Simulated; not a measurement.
# Rb2Au2O4, r2SCAN: a self-consistent calculation at fixed positions

Program: an electronic-structure code (development build), plane waves with its own PAW datasets. The cell is a known structure type with other elements put in, then strained and with its atoms displaced. It was generated, and needn't be a real material.

## Input

Lengths are in Å, energies in eV and positions fractional. Keys for the starting density, mixing and convergence are left out.

```yaml
crystal:
  lattice:
    - [4.200797, -0.105386, 0.067652]
    - [2.254232, -6.374508, -0.119024]
    - [-0.098727, -0.152809, -6.457368]
  atoms:
    - { symbol: Rb, position: [0.34023, 0.383761, 0.756986] }
    - { symbol: Rb, position: [0.620827, 0.672654, 0.247095] }
    - { symbol: Au, position: [0.976985, 0.032721, 0.738688] }
    - { symbol: Au, position: [0.001414, 0.975708, 0.223799] }
    - { symbol: O, position: [0.100513, 0.784676, 0.014372] }
    - { symbol: O, position: [0.855247, 0.243845, 0.484316] }
    - { symbol: O, position: [0.848675, 0.22493, 0.021871] }
    - { symbol: O, position: [0.064814, 0.788716, 0.504283] }
kpoints:
  mp_grid: { grid: [5, 3, 3], shift: [0.5, 0.5, 0.0] }
magnetization:
  spin_polarized: false
scf:
  occupations: { method: fermi_dirac, width: 0.0133 }
  lower_state_search: "off"
hamiltonian:
  pseudopotentials: { kind: paw }
  xc: r2scan
basis:
  ecutwfc: 500
```

## Result

- Free energy: -35150.0766 eV per cell, -4393.7596 eV per atom (its zero depends on the PAW datasets)
- Energy extrapolated to zero smearing: -35150.0766 eV per cell
- Valence electrons: 80
- k-points at the start of the run: 23
- Spin: not polarised

Electrons near each atom are the smooth valence density's integral over a sphere (radii in Å: Rb 1.40, Au 1.40, O 0.95). The spheres may overlap, only waves up to 11 Å⁻¹ are summed, and the values aren't ionic charges.

| Atom | Electrons |
|---|---|
| Rb 1 | 7.52 |
| Rb 2 | 7.60 |
| Au 3 | 17.72 |
| Au 4 | 18.20 |
| O 5 | 5.67 |
| O 6 | 5.48 |
| O 7 | 5.55 |
| O 8 | 5.51 |

Long-wave Fourier components of the smooth valence density, as the integral over the cell of the density times exp(-iG·r), in electrons:

| h k l | d, Å | Re | Im |
|---|---|---|---|
| 0 0 1 | 6.449 | 1.90 | -1.54 |
| 0 1 0 | 6.310 | 27.8 | 0.44 |
| 0 1 1 | 4.625 | 15.7 | -1.25 |
| 0 1 -1 | 4.404 | -12.1 | 2.43 |
| 1 1 0 | 4.043 | 41.5 | 3.52 |
| 1 0 0 | 3.922 | 35.6 | 4.14 |
| 1 1 -1 | 3.451 | 9.59 | 0.90 |
| 1 0 -1 | 3.422 | -5.88 | -1.18 |
| 1 1 1 | 3.401 | -5.10 | 0.10 |
| 1 0 1 | 3.284 | 6.24 | -1.02 |
| 0 0 2 | 3.225 | -14.5 | -6.96 |
| 0 2 0 | 3.155 | 3.14 | 1.90 |
| 1 2 0 | 3.049 | 21.2 | -2.01 |
| 0 1 2 | 2.930 | -12.8 | -5.95 |

This state isn't known to be the ground state.
